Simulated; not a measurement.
# P4Cu7AuBa, a composed functional: a self-consistent calculation at fixed positions

Program: an electronic-structure code (development build), plane waves with its own PAW datasets. The cell is a crystal's, with a point defect. It was generated, and needn't be a real material.

## Input

Lengths are in Å, energies in eV and positions fractional. Keys for the starting density, mixing and convergence are left out.

```yaml
crystal:
  lattice:
    - [-0.00326, -0.004377, 3.718913]
    - [4.893407, -5.083755, 1.860924]
    - [4.980229, 5.167318, -1.869492]
  atoms:
    - { symbol: P, position: [0.395799, 0.805984, 0.65628] }
    - { symbol: P, position: [0.241762, 0.348232, 0.802124] }
    - { symbol: P, position: [0.544322, 0.195036, 0.343356] }
    - { symbol: P, position: [0.741483, 0.656558, 0.197506] }
    - { symbol: Cu, position: [0.662951, 0.569161, 0.889844] }
    - { symbol: Cu, position: [0.257936, 0.088694, 0.561189] }
    - { symbol: Cu, position: [0.366707, 0.430805, 0.09418] }
    - { symbol: Cu, position: [0.741162, 0.892771, 0.426549] }
    - { symbol: Cu, position: [0.365962, 0.660379, 0.398546] }
    - { symbol: Cu, position: [0.022545, 0.619137, 0.655073] }
    - { symbol: Au, position: [0.61991, 0.358911, 0.604782] }
    - { symbol: Cu, position: [0.960622, 0.382783, 0.343148] }
    - { symbol: Ba, position: [0.029849, 0.012788, 0.980464] }
kpoints:
  mp_grid: { grid: [5, 3, 3], shift: [0.0, 0.5, 0.0] }
magnetization:
  spin_polarized: false
scf:
  occupations: { method: gaussian, width: 0.0512 }
  lower_state_search: "off"
hamiltonian:
  pseudopotentials: { kind: paw }
  xc: { exchange: { rpbe: 0.74, slater: 0.26 }, correlation: pbe }
basis:
  ecutwfc: 420
```

## Result

- Free energy: -68163.1641 eV per cell, -5243.3203 eV per atom (its zero depends on the PAW datasets)
- Energy extrapolated to zero smearing: -68163.1599 eV per cell
- Valence electrons: 182
- k-points at the start of the run: 23
- Spin: not polarised

Electrons near each atom are the smooth valence density's integral over a sphere (radii in Å: P 1.39, Cu 1.40, Au 1.40, Ba 1.40). The spheres may overlap, only waves up to 11 Å⁻¹ are summed, and the values aren't ionic charges.

| Atom | Electrons |
|---|---|
| P 1 | 5.32 |
| P 2 | 5.36 |
| P 3 | 5.29 |
| P 4 | 4.96 |
| Cu 5 | 19.01 |
| Cu 6 | 19.04 |
| Cu 7 | 18.93 |
| Cu 8 | 19.04 |
| Cu 9 | 19.27 |
| Cu 10 | 19.29 |
| Au 11 | 18.61 |
| Cu 12 | 19.17 |
| Ba 13 | 7.36 |

Long-wave Fourier components of the smooth valence density, as its integral over the cell times exp(-iG·r), in electrons:

| h k l | d, Å | Re | Im |
|---|---|---|---|
| 0 0 1 | 7.169 | -46.2 | 0.89 |
| 0 1 0 | 7.051 | -44.2 | 3.16 |
| 0 1 -1 | 5.123 | -13.7 | -2.78 |
| 0 1 1 | 4.936 | -20.8 | -5.74 |
| 0 0 2 | 3.584 | 24.0 | 5.47 |
| 0 2 0 | 3.526 | 22.5 | -0.56 |
| 1 1 -1 | 3.498 | 6.68 | 2.71 |
| 1 0 0 | 3.493 | -9.48 | -0.91 |
| 1 0 -1 | 3.482 | -4.58 | -0.20 |
| 1 1 0 | 3.478 | -2.05 | -4.66 |
| 0 1 -2 | 3.244 | 39.6 | -0.67 |
| 0 2 -1 | 3.211 | -12.0 | -3.46 |
| 0 1 2 | 3.148 | -4.71 | 0.31 |
| 0 2 1 | 3.118 | 45.4 | 5.38 |

This state isn't known to be the ground state.
